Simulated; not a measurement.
# Ni, PBE: a self-consistent calculation at fixed positions

Program: an electronic-structure code (development build), plane waves with its own PAW datasets. The system is an isolated atom, molecule or cluster in a periodic box.

## Input

Lengths are in Å, energies in eV and positions fractional. Keys for the starting density, mixing and convergence are left out.

```yaml
crystal:
  lattice:
    - [7.098647, 0.0, 0.0]
    - [0.0, 8.569455, 0.0]
    - [0.0, 0.0, 9.242235]
  atoms:
    - { symbol: Ni, position: [0.098916, 0.383844, 0.431286] }
kpoints:
  mp_grid: { grid: [1, 1, 1], shift: [0.0, 0.0, 0.0] }
magnetization:
  spin_polarized: false
scf:
  occupations: { method: fermi_dirac }
  lower_state_search: "off"
hamiltonian:
  pseudopotentials: { kind: paw }
  xc: pbe
basis:
  ecutwfc: 420
```

## Result

- Free energy: -5834.7185 eV per cell, -5834.7185 eV per atom (its zero depends on the PAW datasets)
- Energy extrapolated to zero smearing: -5834.4837 eV per cell
- Valence electrons: 18
- k-points at the start of the run: 1
- Spin: not polarised

Electrons near each atom are the smooth valence density's integral over a sphere (radii in Å: Ni 1.38). The spheres may overlap, only waves up to 11 Å⁻¹ are summed, and the values aren't ionic charges.

| Atom | Electrons |
|---|---|
| Ni 1 | 16.81 |

Long-wave Fourier components of the smooth valence density, as its integral over the cell times exp(-iG·r), in electrons:

| h k l | d, Å | Re | Im |
|---|---|---|---|
| 0 0 1 | 9.242 | -15.7 | -7.25 |
| 0 1 0 | 8.569 | -12.8 | -11.5 |
| 1 0 0 | 7.099 | 13.7 | -9.84 |
| 0 1 1 | 6.284 | 6.63 | 15.3 |
| 0 1 -1 | 6.284 | 15.9 | 4.89 |
| 1 0 1 | 5.630 | -16.1 | 3.09 |
| 1 0 -1 | 5.630 | -8.09 | 14.2 |
| 1 1 0 | 5.467 | -16.2 | -1.76 |
| 1 -1 0 | 5.467 | -3.54 | 15.9 |
| 1 1 1 | 4.705 | 13.5 | 8.11 |
| 1 1 -1 | 4.705 | 15.0 | -5.02 |
| 1 -1 1 | 4.705 | 9.56 | -12.6 |
| 1 -1 -1 | 4.705 | -3.32 | -15.4 |
| 0 0 2 | 4.621 | 10.2 | 12.0 |

This state isn't known to be the ground state.
